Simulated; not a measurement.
# RbIr4Br8, r2SCAN: a self-consistent calculation at fixed positions

Program: an electronic-structure code (development build), plane waves with its own PAW datasets. The cell is a known structure type with other elements put in, at an estimated volume. It was generated, and needn't be a real material.

## Input

Lengths are in Å, energies in eV and positions fractional. Keys for the starting density, mixing and convergence are left out.

```yaml
crystal:
  lattice:
    - [0.0, 0.0, 4.09260785]
    - [6.5289937, -6.5289937, 2.04630392]
    - [6.5289937, 6.5289937, -2.04630392]
  atoms:
    - { symbol: Rb, position: [0.5, 0.0, 0.0] }
    - { symbol: Ir, position: [0.1664, 0.18473, 0.51753] }
    - { symbol: Ir, position: [0.35113, 0.48247, 0.18472] }
    - { symbol: Ir, position: [0.8336, 0.81527, 0.48247] }
    - { symbol: Ir, position: [0.64887, 0.51753, 0.81528] }
    - { symbol: Br, position: [0.5451, 0.2951, 0.3853] }
    - { symbol: Br, position: [0.8402, 0.6147, 0.2951] }
    - { symbol: Br, position: [0.4549, 0.7049, 0.6147] }
    - { symbol: Br, position: [0.1598, 0.3853, 0.7049] }
    - { symbol: Br, position: [0.7968, 0.0516, 0.6452] }
    - { symbol: Br, position: [0.8484, 0.3548, 0.0516] }
    - { symbol: Br, position: [0.2032, 0.9484, 0.3548] }
    - { symbol: Br, position: [0.1516, 0.6452, 0.9484] }
kpoints:
  mp_grid: { grid: [5, 2, 2], shift: [0.5, 0.0, 0.0] }
magnetization:
  spin_polarized: false
scf:
  occupations: { method: cold, width: 0.0243 }
  lower_state_search: "off"
hamiltonian:
  pseudopotentials: { kind: paw }
  xc: r2scan
basis:
  ecutwfc: 500
```

## Result

- Free energy: -73415.7010 eV per cell, -5647.3616 eV per atom (its zero depends on the PAW datasets)
- Energy extrapolated to zero smearing: -73415.7006 eV per cell
- Valence electrons: 133
- k-points at the start of the run: 12
- Spin: not polarised

Electrons near each atom are the smooth valence density's integral over a sphere (radii in Å: Rb 1.40, Ir 1.40, Br 1.40). The spheres may overlap, only waves up to 11 Å⁻¹ are summed, and the values aren't ionic charges.

| Atom | Electrons |
|---|---|
| Rb 1 | 7.42 |
| Ir 2 | 15.83 |
| Ir 3 | 15.83 |
| Ir 4 | 15.83 |
| Ir 5 | 15.83 |
| Br 6 | 6.18 |
| Br 7 | 6.18 |
| Br 8 | 6.18 |
| Br 9 | 6.18 |
| Br 10 | 6.14 |
| Br 11 | 6.14 |
| Br 12 | 6.14 |
| Br 13 | 6.14 |

Long-wave Fourier components of the smooth valence density, as its integral over the cell times exp(-iG·r), in electrons:

| h k l | d, Å | Re | Im |
|---|---|---|---|
| 0 0 1 | 9.233 | -20.0 | 0.00 |
| 0 1 0 | 9.233 | -20.0 | 0.00 |
| 0 1 -1 | 6.529 | -25.2 | 0.00 |
| 0 1 1 | 6.529 | -25.2 | 0.00 |
| 0 0 2 | 4.617 | 12.2 | 0.00 |
| 0 2 0 | 4.617 | 12.2 | 0.00 |
| 0 1 -2 | 4.129 | 40.0 | 0.00 |
| 0 1 2 | 4.129 | 22.6 | 0.00 |
| 0 2 -1 | 4.129 | 22.6 | 0.00 |
| 0 2 1 | 4.129 | 40.0 | 0.00 |
| 1 0 0 | 3.905 | -4.01 | 0.00 |
| 1 0 -1 | 3.905 | -4.01 | 0.00 |
| 1 1 0 | 3.905 | -4.01 | 0.00 |
| 1 1 -1 | 3.905 | -4.01 | 0.00 |

This state isn't known to be the ground state.
